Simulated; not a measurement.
# W6C4Os2, r2SCAN: a self-consistent calculation at fixed positions

Program: an electronic-structure code (development build), plane waves with its own PAW datasets. The cell is a known structure type with other elements put in, at an estimated volume. It was generated, and needn't be a real material.

## Input

Lengths are in Å, energies in eV and positions fractional. Keys for the starting density, mixing and convergence are left out.

```yaml
crystal:
  lattice:
    - [1.565977, 2.712352, 0.0]
    - [-1.565977, 2.712352, 0.0]
    - [0.0, 0.0, 19.09554]
  atoms:
    - { symbol: W, position: [0.0, 0.0, 0.0] }
    - { symbol: W, position: [0.0, 0.0, 0.5] }
    - { symbol: C, position: [0.3333, 0.3334, 0.5701] }
    - { symbol: C, position: [0.6666, 0.6667, 0.0701] }
    - { symbol: C, position: [0.3333, 0.3334, 0.9299] }
    - { symbol: C, position: [0.6667, 0.6667, 0.4299] }
    - { symbol: W, position: [0.3333, 0.3334, 0.129] }
    - { symbol: W, position: [0.6666, 0.6667, 0.629] }
    - { symbol: W, position: [0.3333, 0.3334, 0.371] }
    - { symbol: W, position: [0.6667, 0.6667, 0.871] }
    - { symbol: Os, position: [0.0, 0.0, 0.25] }
    - { symbol: Os, position: [0.0, 0.0, 0.75] }
kpoints:
  mp_grid: { grid: [7, 7, 1], shift: [0.0, 0.0, 0.0] }
magnetization:
  spin_polarized: false
scf:
  occupations: { method: fermi_dirac }
  lower_state_search: "off"
hamiltonian:
  pseudopotentials: { kind: paw }
  xc: r2scan
basis:
  ecutwfc: 500
```

## Result

- Free energy: -86181.2113 eV per cell, -7181.7676 eV per atom (its zero depends on the PAW datasets)
- Energy extrapolated to zero smearing: -86181.1054 eV per cell
- Valence electrons: 132
- k-points at the start of the run: 16
- Spin: not polarised

Electrons near each atom are the smooth valence density's integral over a sphere (radii in Å: W 1.40, C 1.06, Os 1.40). The spheres may overlap, only waves up to 11 Å⁻¹ are summed, and the values aren't ionic charges.

| Atom | Electrons |
|---|---|
| W 1 | 12.65 |
| W 2 | 12.65 |
| C 3 | 4.14 |
| C 4 | 4.14 |
| C 5 | 4.14 |
| C 6 | 4.14 |
| W 7 | 12.56 |
| W 8 | 12.56 |
| W 9 | 12.56 |
| W 10 | 12.56 |
| Os 11 | 14.49 |
| Os 12 | 14.49 |

Long-wave Fourier components of the smooth valence density, as its integral over the cell times exp(-iG·r), in electrons:

| h k l | d, Å | Re | Im |
|---|---|---|---|
| 0 0 2 | 9.548 | 2.83 | 0.00 |
| 0 0 4 | 4.774 | 1.81 | 0.00 |
| 0 0 6 | 3.183 | -7.71 | 0.00 |
| 1 1 0 | 2.712 | 12.0 | 0.00 |
| 1 0 0 | 2.712 | 12.0 | 0.00 |
| 0 1 0 | 2.712 | 12.0 | 0.01 |
| 1 1 1 | 2.685 | 12.8 | 0.00 |
| 1 1 -1 | 2.685 | -12.8 | 0.00 |
| 1 0 1 | 2.685 | -12.8 | 0.00 |
| 1 0 -1 | 2.685 | 12.8 | 0.00 |
| 0 1 1 | 2.685 | -12.8 | 0.00 |
| 0 1 -1 | 2.685 | 12.8 | 0.00 |
| 1 1 2 | 2.609 | -5.11 | 0.00 |
| 1 1 -2 | 2.609 | -5.10 | 0.00 |

This state isn't known to be the ground state.
